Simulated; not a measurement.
# Pd2Ga4Tm2, PBE: a self-consistent calculation at fixed positions

Program: an electronic-structure code (development build), plane waves with its own PAW datasets. The cell is strained, with displaced atoms. It was generated, and needn't be a real material.

## Input

Lengths are in Å, energies in eV and positions fractional. Keys for the starting density, mixing and convergence are left out.

```yaml
crystal:
  lattice:
    - [4.354454, -0.030934, -0.066508]
    - [2.212676, -5.102712, -0.018397]
    - [0.100419, 0.019575, -6.522394]
  atoms:
    - { symbol: Pd, position: [0.786635, 0.338976, 0.733684] }
    - { symbol: Pd, position: [0.185324, 0.653262, 0.254847] }
    - { symbol: Ga, position: [0.403782, 0.237995, 0.93095] }
    - { symbol: Ga, position: [0.592067, 0.726303, 0.433741] }
    - { symbol: Ga, position: [0.669245, 0.701651, 0.089724] }
    - { symbol: Ga, position: [0.304987, 0.297375, 0.563235] }
    - { symbol: Tm, position: [0.041805, 0.814912, 0.715335] }
    - { symbol: Tm, position: [0.890701, 0.189554, 0.257599] }
kpoints:
  mp_grid: { grid: [5, 4, 3], shift: [0.5, 0.0, 0.0] }
magnetization:
  spin_polarized: false
scf:
  occupations: { method: fermi_dirac }
  lower_state_search: "off"
hamiltonian:
  pseudopotentials: { kind: paw }
  xc: pbe
basis:
  ecutwfc: 420
```

## Result

- Free energy: -54904.0852 eV per cell, -6863.0107 eV per atom (its zero depends on the PAW datasets)
- Energy extrapolated to zero smearing: -54903.6853 eV per cell
- Valence electrons: 134
- k-points at the start of the run: 31
- Spin: not polarised

Electrons near each atom are the smooth valence density's integral over a sphere (radii in Å: Pd 1.40, Ga 1.40, Tm 1.40). The spheres may overlap, only waves up to 11 Å⁻¹ are summed, and the values aren't ionic charges.

| Atom | Electrons |
|---|---|
| Pd 1 | 17.58 |
| Pd 2 | 17.65 |
| Ga 3 | 12.23 |
| Ga 4 | 12.47 |
| Ga 5 | 12.35 |
| Ga 6 | 12.37 |
| Tm 7 | 20.95 |
| Tm 8 | 20.95 |

Long-wave Fourier components of the smooth valence density, as its integral over the cell times exp(-iG·r), in electrons:

| h k l | d, Å | Re | Im |
|---|---|---|---|
| 0 0 1 | 6.520 | -8.68 | -2.11 |
| 0 1 0 | 5.087 | -9.27 | -0.74 |
| 0 1 -1 | 4.023 | -6.45 | -5.58 |
| 1 1 0 | 4.022 | 18.1 | 4.72 |
| 0 1 1 | 3.998 | 9.29 | -0.86 |
| 1 0 0 | 3.981 | 14.4 | 6.64 |
| 1 1 1 | 3.464 | -18.5 | -0.95 |
| 1 0 1 | 3.445 | -2.06 | 7.23 |
| 1 1 -1 | 3.384 | 9.52 | 4.41 |
| 1 0 -1 | 3.353 | -8.72 | 3.33 |
| 0 0 2 | 3.260 | -32.6 | -8.29 |
| 0 1 -2 | 2.752 | -8.95 | -3.08 |
| 0 1 2 | 2.737 | 4.08 | 1.95 |
| 1 2 0 | 2.694 | -0.77 | 0.23 |

This state isn't known to be the ground state.
